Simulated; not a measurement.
# Os4Se8, PBE: a self-consistent calculation at fixed positions

Program: an electronic-structure code (development build), plane waves with its own PAW datasets. The cell is strained, with displaced atoms. It was generated, and needn't be a real material.

## Input

Lengths are in Å, energies in eV and positions fractional. Keys for the starting density, mixing and convergence are left out.

```yaml
crystal:
  lattice:
    - [6.036369, 0.079133, -0.074897]
    - [0.079133, 5.964479, -0.099861]
    - [-0.074897, -0.099861, 5.917728]
  atoms:
    - { symbol: Os, position: [0.989241, 0.019527, 0.010203] }
    - { symbol: Os, position: [0.515225, 0.036944, 0.495213] }
    - { symbol: Os, position: [0.520096, 0.484569, 0.002197] }
    - { symbol: Os, position: [0.994933, 0.507805, 0.513858] }
    - { symbol: Se, position: [0.388264, 0.40717, 0.401396] }
    - { symbol: Se, position: [0.124962, 0.585028, 0.936546] }
    - { symbol: Se, position: [0.897721, 0.133427, 0.623025] }
    - { symbol: Se, position: [0.595008, 0.864978, 0.091987] }
    - { symbol: Se, position: [0.619654, 0.598027, 0.601747] }
    - { symbol: Se, position: [0.849937, 0.354096, 0.120966] }
    - { symbol: Se, position: [0.124767, 0.879778, 0.376971] }
    - { symbol: Se, position: [0.408648, 0.122334, 0.872058] }
kpoints:
  mp_grid: { grid: [3, 3, 3], shift: [0.0, 0.5, 0.5] }
magnetization:
  spin_polarized: false
scf:
  occupations: { method: fermi_dirac }
  lower_state_search: "off"
hamiltonian:
  pseudopotentials: { kind: paw }
  xc: pbe
basis:
  ecutwfc: 420
```

## Result

- Free energy: -89288.6275 eV per cell, -7440.7190 eV per atom (its zero depends on the PAW datasets)
- Energy extrapolated to zero smearing: -89288.6238 eV per cell
- Valence electrons: 192
- k-points at the start of the run: 14
- Spin: not polarised

Electrons near each atom are the smooth valence density's integral over a sphere (radii in Å: Os 1.40, Se 1.40). The spheres may overlap, only waves up to 11 Å⁻¹ are summed, and the values aren't ionic charges.

| Atom | Electrons |
|---|---|
| Os 1 | 15.07 |
| Os 2 | 15.01 |
| Os 3 | 15.37 |
| Os 4 | 15.02 |
| Se 5 | 15.57 |
| Se 6 | 15.22 |
| Se 7 | 15.37 |
| Se 8 | 15.35 |
| Se 9 | 15.51 |
| Se 10 | 15.74 |
| Se 11 | 15.24 |
| Se 12 | 15.45 |

Long-wave Fourier components of the smooth valence density, as its integral over the cell times exp(-iG·r), in electrons:

| h k l | d, Å | Re | Im |
|---|---|---|---|
| 1 0 0 | 6.033 | -4.85 | 5.18 |
| 0 1 0 | 5.960 | -5.23 | -9.21 |
| 0 0 1 | 5.914 | 1.86 | -1.83 |
| 1 1 0 | 4.296 | 7.73 | -0.63 |
| 1 0 -1 | 4.276 | 1.17 | 3.78 |
| 0 1 -1 | 4.269 | -4.07 | -0.11 |
| 1 -1 0 | 4.187 | -3.17 | -0.16 |
| 1 0 1 | 4.173 | -2.85 | -0.07 |
| 0 1 1 | 4.130 | 8.19 | 0.94 |
| 1 1 -1 | 3.546 | 2.81 | 6.70 |
| 1 -1 1 | 3.427 | -2.36 | 8.14 |
| 1 1 1 | 3.409 | 1.04 | -8.48 |
| 1 -1 -1 | 3.407 | 0.03 | 4.63 |
| 2 0 0 | 3.017 | 46.9 | -3.50 |

This state isn't known to be the ground state.
